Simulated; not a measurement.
# O8Li2Re2P2, PBE: a self-consistent calculation at fixed positions

Program: an electronic-structure code (development build), plane waves with its own PAW datasets. The cell is a known structure type with other elements put in, then strained and with its atoms displaced. It was generated, and needn't be a real material.

## Input

Lengths are in Å, energies in eV and positions fractional. Keys for the starting density, mixing and convergence are left out.

```yaml
crystal:
  lattice:
    - [2.732024, 4.059763, 0.000961]
    - [2.712291, -4.046563, -0.000189]
    - [-0.00086, -0.000858, -6.052927]
  atoms:
    - { symbol: O, position: [0.700592, 0.775383, 0.729638] }
    - { symbol: O, position: [0.280573, 0.216999, 0.247356] }
    - { symbol: O, position: [0.761529, 0.699339, 0.238336] }
    - { symbol: O, position: [0.264336, 0.317877, 0.760584] }
    - { symbol: Li, position: [0.668612, 0.330989, 0.74755] }
    - { symbol: Li, position: [0.336601, 0.686381, 0.242402] }
    - { symbol: Re, position: [0.998524, 0.984644, 0.991923] }
    - { symbol: Re, position: [0.009628, 0.995642, 0.500439] }
    - { symbol: P, position: [0.365725, 0.655092, 0.749575] }
    - { symbol: P, position: [0.651435, 0.348921, 0.244299] }
    - { symbol: O, position: [0.242321, 0.732658, 0.943987] }
    - { symbol: O, position: [0.745297, 0.265859, 0.4676] }
    - { symbol: O, position: [0.747698, 0.242643, 0.050623] }
    - { symbol: O, position: [0.226633, 0.736476, 0.55315] }
kpoints:
  mp_grid: { grid: [4, 4, 3], shift: [0.5, 0.5, 0.0] }
magnetization:
  spin_polarized: false
scf:
  occupations: { method: fermi_dirac }
  lower_state_search: "off"
hamiltonian:
  pseudopotentials: { kind: paw }
  xc: pbe
basis:
  ecutwfc: 420
```

## Result

- Free energy: -28193.3771 eV per cell, -2013.8127 eV per atom (its zero depends on the PAW datasets)
- Energy extrapolated to zero smearing: -28193.2536 eV per cell
- Valence electrons: 94
- k-points at the start of the run: 24
- Spin: not polarised

Electrons near each atom are the smooth valence density's integral over a sphere (radii in Å: O 0.95, Li 1.40, Re 1.40, P 1.39). The spheres may overlap, only waves up to 11 Å⁻¹ are summed, and the values aren't ionic charges.

| Atom | Electrons |
|---|---|
| O 1 | 6.02 |
| O 2 | 5.87 |
| O 3 | 5.93 |
| O 4 | 5.98 |
| Li 5 | 3.89 |
| Li 6 | 3.42 |
| Re 7 | 14.04 |
| Re 8 | 14.05 |
| P 9 | 10.84 |
| P 10 | 9.65 |
| O 11 | 6.10 |
| O 12 | 5.95 |
| O 13 | 6.06 |
| O 14 | 6.05 |

Long-wave Fourier components of the smooth valence density, as its integral over the cell times exp(-iG·r), in electrons:

| h k l | d, Å | Re | Im |
|---|---|---|---|
| 0 0 1 | 6.053 | 0.13 | 1.58 |
| 1 0 0 | 4.530 | 14.8 | -0.49 |
| 0 1 0 | 4.509 | 14.0 | 1.76 |
| 1 -1 0 | 4.053 | 15.5 | -2.31 |
| 1 0 -1 | 3.627 | -6.35 | 0.39 |
| 1 0 1 | 3.626 | 5.83 | -0.76 |
| 0 1 -1 | 3.616 | 6.46 | 0.88 |
| 0 1 1 | 3.616 | -6.16 | -0.50 |
| 1 -1 -1 | 3.368 | 8.01 | 1.06 |
| 1 -1 1 | 3.367 | -7.52 | 0.96 |
| 0 0 2 | 3.026 | 7.01 | -1.67 |
| 1 1 0 | 2.722 | 21.5 | 2.10 |
| 1 0 -2 | 2.517 | 16.0 | -0.30 |
| 1 0 2 | 2.516 | 21.6 | 1.34 |

This state isn't known to be the ground state.
